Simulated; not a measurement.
# Br4Zn8N4, r2SCAN: a self-consistent calculation at fixed positions

Program: an electronic-structure code (development build), plane waves with its own PAW datasets. The cell is disordered. It was generated, and needn't be a real material.

## Input

Lengths are in Å, energies in eV and positions fractional. Keys for the starting density, mixing and convergence are left out.

```yaml
crystal:
  lattice:
    - [5.570644, 0.890856, -0.256951]
    - [0.328109, 7.54654, -1.475425]
    - [2.978362, 0.427569, 7.608607]
  atoms:
    - { symbol: Br, position: [0.123553, 0.686078, 0.024942] }
    - { symbol: Br, position: [0.130523, 0.367677, 0.806367] }
    - { symbol: Br, position: [0.035705, 0.829612, 0.379571] }
    - { symbol: Br, position: [0.497505, 0.910282, 0.534309] }
    - { symbol: Zn, position: [0.92182, 0.073662, 0.155501] }
    - { symbol: Zn, position: [0.334358, 0.289939, 0.075093] }
    - { symbol: Zn, position: [0.23726, 0.493237, 0.433605] }
    - { symbol: Zn, position: [0.985617, 0.96311, 0.78861] }
    - { symbol: Zn, position: [0.57557, 0.70915, 0.150189] }
    - { symbol: Zn, position: [0.463844, 0.912058, 0.895416] }
    - { symbol: Zn, position: [0.485581, 0.585815, 0.670011] }
    - { symbol: Zn, position: [0.203397, 0.140033, 0.386991] }
    - { symbol: "N", position: [0.570372, 0.160477, 0.736503] }
    - { symbol: "N", position: [0.747629, 0.368651, 0.075591] }
    - { symbol: "N", position: [0.837908, 0.398715, 0.377424] }
    - { symbol: "N", position: [0.831819, 0.322686, 0.654458] }
kpoints:
  mp_grid: { grid: [4, 3, 3], shift: [0.5, 0.5, 0.0] }
magnetization:
  spin_polarized: false
scf:
  occupations: { method: fermi_dirac, width: 0.0341 }
  lower_state_search: "off"
hamiltonian:
  pseudopotentials: { kind: paw }
  xc: r2scan
basis:
  ecutwfc: 500
```

## Result

- Free energy: -39296.1968 eV per cell, -2456.0123 eV per atom (its zero depends on the PAW datasets)
- Energy extrapolated to zero smearing: -39296.1824 eV per cell
- Valence electrons: 144
- k-points at the start of the run: 18
- Spin: not polarised

Electrons near each atom are the smooth valence density's integral over a sphere (radii in Å: Br 1.40, Zn 1.40, N 1.02). The spheres may overlap, only waves up to 11 Å⁻¹ are summed, and the values aren't ionic charges.

| Atom | Electrons |
|---|---|
| Br 1 | 6.11 |
| Br 2 | 5.95 |
| Br 3 | 6.14 |
| Br 4 | 6.03 |
| Zn 5 | 10.80 |
| Zn 6 | 10.77 |
| Zn 7 | 10.80 |
| Zn 8 | 10.78 |
| Zn 9 | 10.77 |
| Zn 10 | 10.92 |
| Zn 11 | 10.81 |
| Zn 12 | 10.85 |
| N 13 | 4.27 |
| N 14 | 4.27 |
| N 15 | 4.23 |
| N 16 | 4.25 |

Long-wave Fourier components of the smooth valence density, as its integral over the cell times exp(-iG·r), in electrons:

| h k l | d, Å | Re | Im |
|---|---|---|---|
| 0 0 1 | 7.593 | 5.76 | -2.73 |
| 0 1 0 | 7.391 | 6.05 | -4.84 |
| 0 1 -1 | 5.894 | 16.4 | -1.77 |
| 1 0 1 | 5.225 | -8.59 | -2.55 |
| 1 0 0 | 5.161 | -4.10 | -16.5 |
| 1 1 0 | 4.859 | 7.03 | -10.2 |
| 0 1 1 | 4.850 | 5.54 | 5.98 |
| 1 1 1 | 4.549 | -4.25 | 7.21 |
| 1 -1 1 | 4.031 | 0.59 | -13.5 |
| 1 -1 0 | 3.798 | 17.6 | 19.4 |
| 0 0 2 | 3.796 | -2.09 | -3.24 |
| 1 0 2 | 3.769 | 15.4 | 0.98 |
| 1 1 -1 | 3.750 | 1.33 | -5.03 |
| 1 0 -1 | 3.697 | -1.52 | 17.4 |

This state isn't known to be the ground state.
